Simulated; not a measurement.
# Pb2Sn4O8N, r2SCAN: a self-consistent calculation at fixed positions

Program: an electronic-structure code (development build), plane waves with its own PAW datasets. The cell is a crystal's, with a point defect. It was generated, and needn't be a real material.

## Input

Lengths are in Å, energies in eV and positions fractional. Keys for the starting density, mixing and convergence are left out.

```yaml
crystal:
  lattice:
    - [2.906203, 0.09938, 4.809275]
    - [-0.229439, 9.068006, 0.330206]
    - [-2.897062, 0.243518, 5.011803]
  atoms:
    - { symbol: Pb, position: [0.04948, 0.240885, 0.957047] }
    - { symbol: Pb, position: [0.975513, 0.774256, 0.033911] }
    - { symbol: Sn, position: [0.308538, 0.030339, 0.38203] }
    - { symbol: Sn, position: [0.651489, 0.94175, 0.71437] }
    - { symbol: Sn, position: [0.63421, 0.539191, 0.736327] }
    - { symbol: Sn, position: [0.377542, 0.448172, 0.311335] }
    - { symbol: O, position: [0.37599, 0.069504, 0.957625] }
    - { symbol: O, position: [0.380358, 0.42745, 0.997508] }
    - { symbol: O, position: [0.027199, 0.028878, 0.666387] }
    - { symbol: O, position: [0.009294, 0.495679, 0.661588] }
    - { symbol: O, position: [0.638461, 0.843983, 0.366613] }
    - { symbol: O, position: [0.654442, 0.566957, 0.333113] }
    - { symbol: O, position: [0.642226, 0.751704, 0.878746] }
    - { symbol: O, position: [0.380566, 0.235601, 0.470514] }
    - { symbol: "N", position: [0.843336, 0.280084, 0.574721] }
kpoints:
  mp_grid: { grid: [4, 2, 4], shift: [0.5, 0.5, 0.5] }
magnetization:
  spin_polarized: false
scf:
  occupations: { method: cold, width: 0.2993 }
  lower_state_search: "off"
hamiltonian:
  pseudopotentials: { kind: paw }
  xc: r2scan
basis:
  ecutwfc: 500
```

## Result

- Free energy: -52914.6145 eV per cell, -3527.6410 eV per atom (its zero depends on the PAW datasets)
- Energy extrapolated to zero smearing: -52914.6104 eV per cell
- Valence electrons: 137
- k-points at the start of the run: 16
- Spin: not polarised

Electrons near each atom are the smooth valence density's integral over a sphere (radii in Å: Pb 1.40, Sn 1.40, O 0.95, N 1.02). The spheres may overlap, only waves up to 11 Å⁻¹ are summed, and the values aren't ionic charges.

| Atom | Electrons |
|---|---|
| Pb 1 | 11.77 |
| Pb 2 | 11.95 |
| Sn 3 | 13.15 |
| Sn 4 | 12.63 |
| Sn 5 | 12.85 |
| Sn 6 | 12.74 |
| O 7 | 5.67 |
| O 8 | 5.95 |
| O 9 | 5.96 |
| O 10 | 5.66 |
| O 11 | 5.61 |
| O 12 | 5.63 |
| O 13 | 5.75 |
| O 14 | 5.67 |
| N 15 | 4.30 |

Long-wave Fourier components of the smooth valence density, as its integral over the cell times exp(-iG·r), in electrons:

| h k l | d, Å | Re | Im |
|---|---|---|---|
| 0 1 0 | 9.043 | 0.22 | -2.79 |
| 0 0 1 | 5.060 | -1.62 | 11.6 |
| 1 0 0 | 4.923 | -13.4 | 1.82 |
| 1 0 1 | 4.899 | -7.72 | 7.72 |
| 0 1 1 | 4.571 | -4.13 | 10.9 |
| 0 2 0 | 4.521 | 19.1 | 6.57 |
| 1 1 1 | 4.439 | 11.7 | 2.81 |
| 1 -1 0 | 4.336 | 32.2 | -1.51 |
| 1 1 0 | 4.312 | -19.8 | -9.79 |
| 0 1 -1 | 4.274 | -0.46 | 2.22 |
| 1 -1 1 | 4.187 | -5.16 | -2.72 |
| 0 2 1 | 3.511 | -18.6 | 5.50 |
| 1 2 1 | 3.444 | -30.8 | 4.02 |
| 1 -2 0 | 3.341 | -19.2 | -4.59 |

This state isn't known to be the ground state.
